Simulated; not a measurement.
# BeBr6Ni2, HSE06: a self-consistent calculation at fixed positions

Program: an electronic-structure code (development build), plane waves with its own PAW datasets. The cell is a known structure type with other elements put in, at an estimated volume. It was generated, and needn't be a real material.

## Input

Lengths are in Å, energies in eV and positions fractional. Keys for the starting density, mixing and convergence are left out.

```yaml
crystal:
  lattice:
    - [0.0, 4.758805, 4.758805]
    - [4.758805, 0.0, 4.758805]
    - [4.758805, 4.758805, 0.0]
  atoms:
    - { symbol: Be, position: [0.0, 0.0, 0.0] }
    - { symbol: Br, position: [0.761, 0.239, 0.239] }
    - { symbol: Br, position: [0.239, 0.761, 0.239] }
    - { symbol: Br, position: [0.239, 0.761, 0.761] }
    - { symbol: Br, position: [0.761, 0.239, 0.761] }
    - { symbol: Br, position: [0.239, 0.239, 0.761] }
    - { symbol: Br, position: [0.761, 0.761, 0.239] }
    - { symbol: Ni, position: [0.25, 0.25, 0.25] }
    - { symbol: Ni, position: [0.75, 0.75, 0.75] }
kpoints:
  mp_grid: { grid: [2, 2, 2], shift: [0, 0, 0] }
magnetization:
  spin_polarized: false
scf:
  occupations: { method: fermi_dirac }
hamiltonian:
  pseudopotentials: { kind: paw }
  xc: hse06
basis:
  ecutwfc: 420
```

## Result

The hybrid ran on the mesh above. Its free energy and density were then corrected to a 4×4×4 mesh, by adding the change that a PBE run showed between the two meshes.

- Free energy: -28473.2669 eV per cell, -3163.6963 eV per atom (its zero depends on the PAW datasets)
- Valence electrons: 80
- k-points at the start of the run: 3
- Spin: not polarised

Electrons near each atom are the smooth valence density's integral over a sphere (radii in Å: Be 1.31, Br 1.40, Ni 1.38). The spheres may overlap, only waves up to 11 Å⁻¹ are summed, and the values aren't ionic charges.

| Atom | Electrons |
|---|---|
| Be 1 | 2.28 |
| Br 2 | 6.02 |
| Br 3 | 6.02 |
| Br 4 | 6.02 |
| Br 5 | 6.02 |
| Br 6 | 6.02 |
| Br 7 | 6.02 |
| Ni 8 | 16.70 |
| Ni 9 | 16.70 |

Long-wave Fourier components of the smooth valence density, as its integral over the cell times exp(-iG·r), in electrons:

| h k l | d, Å | Re | Im |
|---|---|---|---|
| 0 0 1 | 5.495 | 3.52 | 0.00 |
| 0 1 0 | 5.495 | 3.52 | 0.00 |
| 1 0 0 | 5.495 | 3.52 | 0.00 |
| 1 1 1 | 5.495 | 3.52 | 0.00 |
| 0 1 1 | 4.759 | -20.4 | 0.00 |
| 1 0 1 | 4.759 | -20.4 | 0.00 |
| 1 1 0 | 4.759 | -20.4 | 0.00 |
| 0 1 -1 | 3.365 | 22.3 | 0.00 |
| 1 0 -1 | 3.365 | 22.3 | 0.00 |
| 1 1 2 | 3.365 | 22.3 | 0.00 |
| 1 2 1 | 3.365 | 22.3 | 0.00 |
| 1 -1 0 | 3.365 | 22.3 | 0.00 |
| 2 1 1 | 3.365 | 22.3 | 0.00 |
| 0 1 2 | 2.870 | 0.11 | 0.00 |

This state isn't known to be the ground state.
